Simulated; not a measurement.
# LaB2O4I, HSE06: a self-consistent calculation at fixed positions

Program: an electronic-structure code (development build), plane waves with its own PAW datasets. The cell is a known structure type with other elements put in, at an estimated volume. It was generated, and needn't be a real material.

## Input

Lengths are in Å, energies in eV and positions fractional. Keys for the starting density, mixing and convergence are left out.

```yaml
crystal:
  lattice:
    - [3.576388, 0.0, 0.0]
    - [0.0, 3.576388, 0.0]
    - [0.0, 0.0, 8.631243]
  atoms:
    - { symbol: La, position: [0.0, 0.0, 0.0] }
    - { symbol: B, position: [0.5, 0.5, 0.7344] }
    - { symbol: B, position: [0.5, 0.5, 0.2656] }
    - { symbol: O, position: [0.5, 0.0, 0.847] }
    - { symbol: O, position: [0.0, 0.5, 0.847] }
    - { symbol: O, position: [0.5, 0.0, 0.153] }
    - { symbol: O, position: [0.0, 0.5, 0.153] }
    - { symbol: I, position: [0.0, 0.0, 0.5] }
kpoints:
  mp_grid: { grid: [4, 4, 1], shift: [0, 0, 0] }
magnetization:
  spin_polarized: false
scf:
  occupations: { method: fermi_dirac }
hamiltonian:
  pseudopotentials: { kind: paw }
  xc: hse06
total_charge: -1
basis:
  ecutwfc: 420
```

## Result

The hybrid ran on the mesh above. Its free energy and density were then corrected to a 5×5×2 mesh, by adding the change that a PBE run showed between the two meshes.

- Free energy: -16333.3206 eV per cell, -2041.6651 eV per atom (its zero depends on the PAW datasets)
- Valence electrons: 59
- k-points at the start of the run: 6
- Spin: not polarised

Electrons near each atom are the smooth valence density's integral over a sphere (radii in Å: La 1.40, B 1.15, O 0.95, I 1.40). The spheres may overlap, only waves up to 11 Å⁻¹ are summed, and the values aren't ionic charges.

| Atom | Electrons |
|---|---|
| La 1 | 8.99 |
| B 2 | 1.99 |
| B 3 | 1.99 |
| O 4 | 5.72 |
| O 5 | 5.72 |
| O 6 | 5.72 |
| O 7 | 5.72 |
| I 8 | 15.06 |

Long-wave Fourier components of the smooth valence density, as its integral over the cell times exp(-iG·r), in electrons:

| h k l | d, Å | Re | Im |
|---|---|---|---|
| 0 0 1 | 8.631 | 6.63 | 0.00 |
| 0 0 2 | 4.316 | 8.62 | 0.00 |
| 0 1 0 | 3.576 | 14.2 | 0.00 |
| 1 0 0 | 3.576 | 14.2 | 0.00 |
| 0 1 1 | 3.304 | -5.65 | 0.00 |
| 0 1 -1 | 3.304 | -5.65 | 0.00 |
| 1 0 1 | 3.304 | -5.65 | 0.00 |
| 1 0 -1 | 3.304 | -5.65 | 0.00 |
| 0 0 3 | 2.877 | -22.2 | 0.00 |
| 0 1 2 | 2.754 | 14.6 | 0.00 |
| 0 1 -2 | 2.754 | 14.6 | 0.00 |
| 1 0 2 | 2.754 | 14.6 | 0.00 |
| 1 0 -2 | 2.754 | 14.6 | 0.00 |
| 1 1 0 | 2.529 | -2.94 | 0.00 |

This state isn't known to be the ground state.
